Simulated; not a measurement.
# Cu4O4H4Br4, r2SCAN: a self-consistent calculation at fixed positions

Program: an electronic-structure code (development build), plane waves with its own PAW datasets. The cell is a known structure type with other elements put in, at an estimated volume. It was generated, and needn't be a real material.

## Input

Lengths are in Å, energies in eV and positions fractional. Keys for the starting density, mixing and convergence are left out.

```yaml
crystal:
  lattice:
    - [5.709021, 0.0, 0.0]
    - [0.0, 6.855964, 0.0]
    - [-2.649222, 0.0, 5.712475]
  atoms:
    - { symbol: Cu, position: [0.25375, 0.11786, 0.96807] }
    - { symbol: Cu, position: [0.24625, 0.61786, 0.03193] }
    - { symbol: Cu, position: [0.74625, 0.88214, 0.03193] }
    - { symbol: Cu, position: [0.75375, 0.38214, 0.96807] }
    - { symbol: O, position: [0.1508, 0.3525, 0.1189] }
    - { symbol: O, position: [0.3492, 0.8525, 0.8811] }
    - { symbol: O, position: [0.8492, 0.6475, 0.8811] }
    - { symbol: O, position: [0.6508, 0.1475, 0.1189] }
    - { symbol: H, position: [0.22393, 0.349412, 0.2932] }
    - { symbol: H, position: [0.27607, 0.849412, 0.7068] }
    - { symbol: H, position: [0.77607, 0.650588, 0.7068] }
    - { symbol: H, position: [0.72393, 0.150588, 0.2932] }
    - { symbol: Br, position: [0.3218, 0.409, 0.6886] }
    - { symbol: Br, position: [0.1782, 0.909, 0.3114] }
    - { symbol: Br, position: [0.6782, 0.591, 0.3114] }
    - { symbol: Br, position: [0.8218, 0.091, 0.6886] }
kpoints:
  mp_grid: { grid: [4, 3, 3], shift: [0.0, 0.5, 0.0] }
magnetization:
  spin_polarized: false
scf:
  occupations: { method: gaussian, width: 0.1916 }
  lower_state_search: "off"
hamiltonian:
  pseudopotentials: { kind: paw }
  xc: r2scan
basis:
  ecutwfc: 500
```

## Result

- Free energy: -40034.8147 eV per cell, -2502.1759 eV per atom (its zero depends on the PAW datasets)
- Energy extrapolated to zero smearing: -40034.7428 eV per cell
- Valence electrons: 132
- k-points at the start of the run: 14
- Spin: not polarised

Electrons near each atom are the smooth valence density's integral over a sphere (radii in Å: Cu 1.40, O 0.95, H 0.66, Br 1.40). The spheres may overlap, only waves up to 11 Å⁻¹ are summed, and the values aren't ionic charges.

| Atom | Electrons |
|---|---|
| Cu 1 | 18.55 |
| Cu 2 | 18.55 |
| Cu 3 | 18.55 |
| Cu 4 | 18.55 |
| O 5 | 5.82 |
| O 6 | 5.82 |
| O 7 | 5.82 |
| O 8 | 5.82 |
| H 9 | 0.97 |
| H 10 | 0.97 |
| H 11 | 0.97 |
| H 12 | 0.97 |
| Br 13 | 6.13 |
| Br 14 | 6.13 |
| Br 15 | 6.13 |
| Br 16 | 6.13 |

Long-wave Fourier components of the smooth valence density, as its integral over the cell times exp(-iG·r), in electrons:

| h k l | d, Å | Re | Im |
|---|---|---|---|
| 0 0 1 | 5.713 | 75.3 | 0.00 |
| 0 1 1 | 4.389 | 4.65 | 0.00 |
| 0 1 -1 | 4.389 | -4.65 | 0.00 |
| 1 1 0 | 4.133 | -2.04 | 0.00 |
| 1 -1 0 | 4.133 | -2.04 | 0.00 |
| 1 1 -1 | 4.057 | -14.3 | 0.00 |
| 1 -1 -1 | 4.057 | -14.3 | 0.00 |
| 0 2 0 | 3.428 | 5.28 | 0.00 |
| 0 2 1 | 2.939 | -0.05 | 0.00 |
| 0 2 -1 | 2.939 | -0.05 | 0.00 |
| 1 1 1 | 2.916 | 0.76 | 0.00 |
| 1 -1 1 | 2.916 | 0.76 | 0.00 |
| 1 2 0 | 2.859 | -32.8 | 0.00 |
| 1 -2 0 | 2.859 | 32.8 | 0.00 |

This state isn't known to be the ground state.
